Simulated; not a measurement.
# Te2Li2Ge2, a composed functional: a self-consistent calculation at fixed positions

Program: an electronic-structure code (development build), plane waves with its own PAW datasets. The cell is a known structure type with other elements put in, at an estimated volume. It was generated, and needn't be a real material.

## Input

Lengths are in Å, energies in eV and positions fractional. Keys for the starting density, mixing and convergence are left out.

```yaml
crystal:
  lattice:
    - [4.443826, 0.0, 0.0]
    - [0.0, 4.443826, 0.0]
    - [0.0, 0.0, 7.086796]
  atoms:
    - { symbol: Te, position: [0.25, 0.25, 0.2056] }
    - { symbol: Te, position: [0.75, 0.75, 0.7944] }
    - { symbol: Li, position: [0.75, 0.25, 0.0] }
    - { symbol: Li, position: [0.25, 0.75, 0.0] }
    - { symbol: Ge, position: [0.25, 0.25, 0.67] }
    - { symbol: Ge, position: [0.75, 0.75, 0.33] }
kpoints:
  mp_grid: { grid: [4, 4, 3], shift: [0.5, 0.5, 0.5] }
magnetization:
  spin_polarized: false
scf:
  occupations: { method: fermi_dirac }
  lower_state_search: "off"
hamiltonian:
  pseudopotentials: { kind: paw }
  xc: { exchange: { b88: 0.18, rpbe: 0.82 }, correlation: lda }
basis:
  ecutwfc: 420
```

## Result

- Free energy: -23191.8873 eV per cell, -3865.3146 eV per atom (its zero depends on the PAW datasets)
- Energy extrapolated to zero smearing: -23191.8252 eV per cell
- Valence electrons: 66
- k-points at the start of the run: 6
- Spin: not polarised

Electrons near each atom are the smooth valence density's integral over a sphere (radii in Å: Te 1.40, Li 1.40, Ge 1.40). The spheres may overlap, only waves up to 11 Å⁻¹ are summed, and the values aren't ionic charges.

| Atom | Electrons |
|---|---|
| Te 1 | 14.22 |
| Te 2 | 14.22 |
| Li 3 | 2.92 |
| Li 4 | 2.92 |
| Ge 5 | 12.44 |
| Ge 6 | 12.44 |

Long-wave Fourier components of the smooth valence density, as its integral over the cell times exp(-iG·r), in electrons:

| h k l | d, Å | Re | Im |
|---|---|---|---|
| 0 0 1 | 7.087 | 0.81 | 0.00 |
| 0 1 1 | 3.765 | -2.66 | 0.00 |
| 0 1 -1 | 3.765 | 2.66 | 0.00 |
| 1 0 1 | 3.765 | -2.66 | 0.00 |
| 1 0 -1 | 3.765 | 2.66 | 0.00 |
| 0 0 2 | 3.543 | -25.4 | 0.00 |
| 1 1 0 | 3.142 | -35.6 | 0.00 |
| 1 -1 0 | 3.142 | 35.6 | 0.00 |
| 1 1 1 | 2.873 | 7.63 | 0.00 |
| 1 1 -1 | 2.873 | 7.63 | 0.00 |
| 1 -1 1 | 2.873 | -7.63 | 0.00 |
| 1 -1 -1 | 2.873 | -7.63 | 0.00 |
| 0 1 2 | 2.771 | -24.7 | 0.00 |
| 0 1 -2 | 2.771 | 24.7 | 0.00 |

This state isn't known to be the ground state.
